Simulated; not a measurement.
# Se8Rb2Cu4Ta2, LDA +U: a self-consistent calculation at fixed positions

Program: an electronic-structure code (development build), plane waves with its own PAW datasets. The cell matches entry 7222725 of the Crystallography Open Database, at 0.963 times its volume per atom.

## Input

Lengths are in Å, energies in eV and positions fractional. Keys for the starting density, mixing and convergence are left out.

```yaml
crystal:
  lattice:
    - [2.82501208, 9.50243454, 0.0]
    - [2.82501208, -9.50243454, 0.0]
    - [0.0, 0.0, -7.64843705]
  atoms:
    - { symbol: Se, position: [0.50617, 0.08823, 0.75] }
    - { symbol: Se, position: [0.08823, 0.50617, 0.25] }
    - { symbol: Rb, position: [0.11458, 0.48042, 0.75] }
    - { symbol: Rb, position: [0.48042, 0.11458, 0.25] }
    - { symbol: Cu, position: [0.5649, 0.5649, 0.0], spin: 1.0 }
    - { symbol: Cu, position: [0.5649, 0.5649, 0.5], spin: 1.0 }
    - { symbol: Cu, position: [0.14978, 0.93742, 0.75], spin: 1.0 }
    - { symbol: Cu, position: [0.93742, 0.14978, 0.25], spin: 1.0 }
    - { symbol: Ta, position: [0.653, 0.43588, 0.75] }
    - { symbol: Ta, position: [0.43588, 0.653, 0.25] }
    - { symbol: Se, position: [0.89768, 0.68194, 0.00446] }
    - { symbol: Se, position: [0.89768, 0.68194, 0.49554] }
    - { symbol: Se, position: [0.68194, 0.89768, 0.99554] }
    - { symbol: Se, position: [0.68194, 0.89768, 0.50446] }
    - { symbol: Se, position: [0.30342, 0.29558, 0.75] }
    - { symbol: Se, position: [0.29558, 0.30342, 0.25] }
kpoints:
  mp_grid: { grid: [4, 4, 3], shift: [0.0, 0.0, 0.0] }
magnetization:
  spin_polarized: true
scf:
  occupations: { method: fermi_dirac }
  lower_state_search: "off"
hamiltonian:
  pseudopotentials: { kind: paw }
  xc: lda
  hubbard:
    projectors: all-electron-ortho-atomic
    sites: [{ species: Cu, l: d, u_eff: 4.96 }]
basis:
  ecutwfc: 420
```

## Result

- Free energy: -95004.9463 eV per cell, -5937.8091 eV per atom (its zero depends on the PAW datasets)
- Energy extrapolated to zero smearing: -95004.9462 eV per cell
- Valence electrons: 248
- k-points at the start of the run: 14
- Spin: collinear, with every site's spin moment under 0.01 μB

Electrons near each atom are the smooth valence density's integral over a sphere (radii in Å: Se 1.40, Rb 1.40, Cu 1.40, Ta 1.40). The spheres may overlap, only waves up to 11 Å⁻¹ are summed, and the values aren't ionic charges.

| Atom | Electrons |
|---|---|
| Se 1 | 15.16 |
| Se 2 | 15.16 |
| Rb 3 | 7.46 |
| Rb 4 | 7.46 |
| Cu 5 | 18.80 |
| Cu 6 | 18.80 |
| Cu 7 | 18.81 |
| Cu 8 | 18.81 |
| Ta 9 | 11.49 |
| Ta 10 | 11.49 |
| Se 11 | 15.17 |
| Se 12 | 15.17 |
| Se 13 | 15.17 |
| Se 14 | 15.17 |
| Se 15 | 15.19 |
| Se 16 | 15.19 |

Long-wave Fourier components of the smooth valence density, as its integral over the cell times exp(-iG·r), in electrons:

| h k l | d, Å | Re | Im |
|---|---|---|---|
| 1 -1 0 | 9.502 | 56.6 | 0.00 |
| 1 -1 1 | 5.958 | 58.5 | 0.00 |
| 1 -1 -1 | 5.958 | -58.5 | 0.00 |
| 0 1 0 | 5.416 | -22.3 | 14.4 |
| 1 0 0 | 5.416 | -22.3 | 14.4 |
| 2 -2 0 | 4.751 | -23.5 | 0.00 |
| 0 1 1 | 4.420 | -4.01 | 18.0 |
| 0 1 -1 | 4.420 | 4.01 | -18.0 |
| 1 0 1 | 4.420 | 4.01 | -18.0 |
| 1 0 -1 | 4.420 | -4.01 | 18.0 |
| 1 -2 0 | 4.217 | -40.6 | 4.60 |
| 2 -1 0 | 4.217 | -40.6 | -4.60 |
| 2 -2 1 | 4.036 | 12.9 | 0.00 |
| 2 -2 -1 | 4.036 | -12.9 | 0.00 |

This state isn't known to be the ground state.
